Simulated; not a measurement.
# Ti2O4, r2SCAN with spin-orbit coupling: a self-consistent calculation at fixed positions

Program: an electronic-structure code (development build), plane waves with its own PAW datasets. The cell is strained, with displaced atoms. It was generated, and needn't be a real material.

## Input

Lengths are in Å, energies in eV and positions fractional. Keys for the starting density, mixing and convergence are left out.

```yaml
crystal:
  lattice:
    - [-1.87907464, 1.77847171, 4.6726377]
    - [1.90193358, -1.95853149, 4.75329309]
    - [1.87795445, 1.95741131, -4.7442072]
  atoms:
    - { symbol: Ti, position: [0.0068382, 0.00820521, 0.00922201], spin: 1, spin_axis: [0.34364, 0.35818, -0.86812] }
    - { symbol: Ti, position: [0.74290701, 0.246736, 0.49845059], spin: 1, spin_axis: [0.34364, 0.35818, -0.86812] }
    - { symbol: O, position: [0.18272278, 0.17349885, 0.00102755] }
    - { symbol: O, position: [0.92136163, 0.42927535, 0.49420638] }
    - { symbol: O, position: [0.57429918, 0.07001833, 0.49710123] }
    - { symbol: O, position: [0.82134203, 0.81875646, 0.99611589] }
kpoints:
  mp_grid: { grid: [5, 5, 7], shift: [0.5, 0.5, 0.5] }
magnetization:
  noncollinear: true
  spin_orbit: true
scf:
  occupations: { method: fermi_dirac }
hamiltonian:
  pseudopotentials: { kind: paw_fr }
  xc: r2scan
basis:
  ecutwfc: 500
```

## Result

- Free energy: -7285.6726 eV per cell, -1214.2788 eV per atom (its zero depends on the PAW datasets)
- Energy extrapolated to zero smearing: -7285.6726 eV per cell
- Valence electrons: 48
- k-points at the start of the run: 175
- Spin: spinor wavefunctions, with every site's spin moment under 0.01 μB

Electrons near each atom are the smooth valence density's integral over a sphere (radii in Å: Ti 1.40, O 0.95). The spheres may overlap, only waves up to 11 Å⁻¹ are summed, and the values aren't ionic charges.

| Atom | Electrons |
|---|---|
| Ti 1 | 13.18 |
| Ti 2 | 13.25 |
| O 3 | 6.01 |
| O 4 | 5.91 |
| O 5 | 6.03 |
| O 6 | 5.92 |

Long-wave Fourier components of the smooth valence density, as its integral over the cell times exp(-iG·r), in electrons:

| h k l | d, Å | Re | Im |
|---|---|---|---|
| 1 1 -1 | 4.710 | -0.05 | -0.91 |
| 0 1 -1 | 3.518 | 12.5 | 12.3 |
| 0 1 0 | 3.514 | 12.5 | -12.5 |
| 1 0 -1 | 3.502 | 12.5 | -12.4 |
| 1 0 0 | 3.426 | 11.5 | 12.0 |
| 1 -1 0 | 2.657 | 0.00 | -0.53 |
| 0 0 1 | 2.656 | -0.01 | -0.63 |
| 1 2 -2 | 2.450 | -1.01 | 1.31 |
| 1 2 -1 | 2.421 | -2.20 | -2.39 |
| 2 1 -2 | 2.410 | -2.38 | -1.69 |
| 2 1 -1 | 2.359 | -1.02 | 1.29 |
| 2 2 -2 | 2.355 | 7.66 | 0.25 |
| 0 2 -1 | 2.345 | 2.32 | -0.15 |
| 1 1 -2 | 2.337 | 2.45 | 0.60 |

This state isn't known to be the ground state.
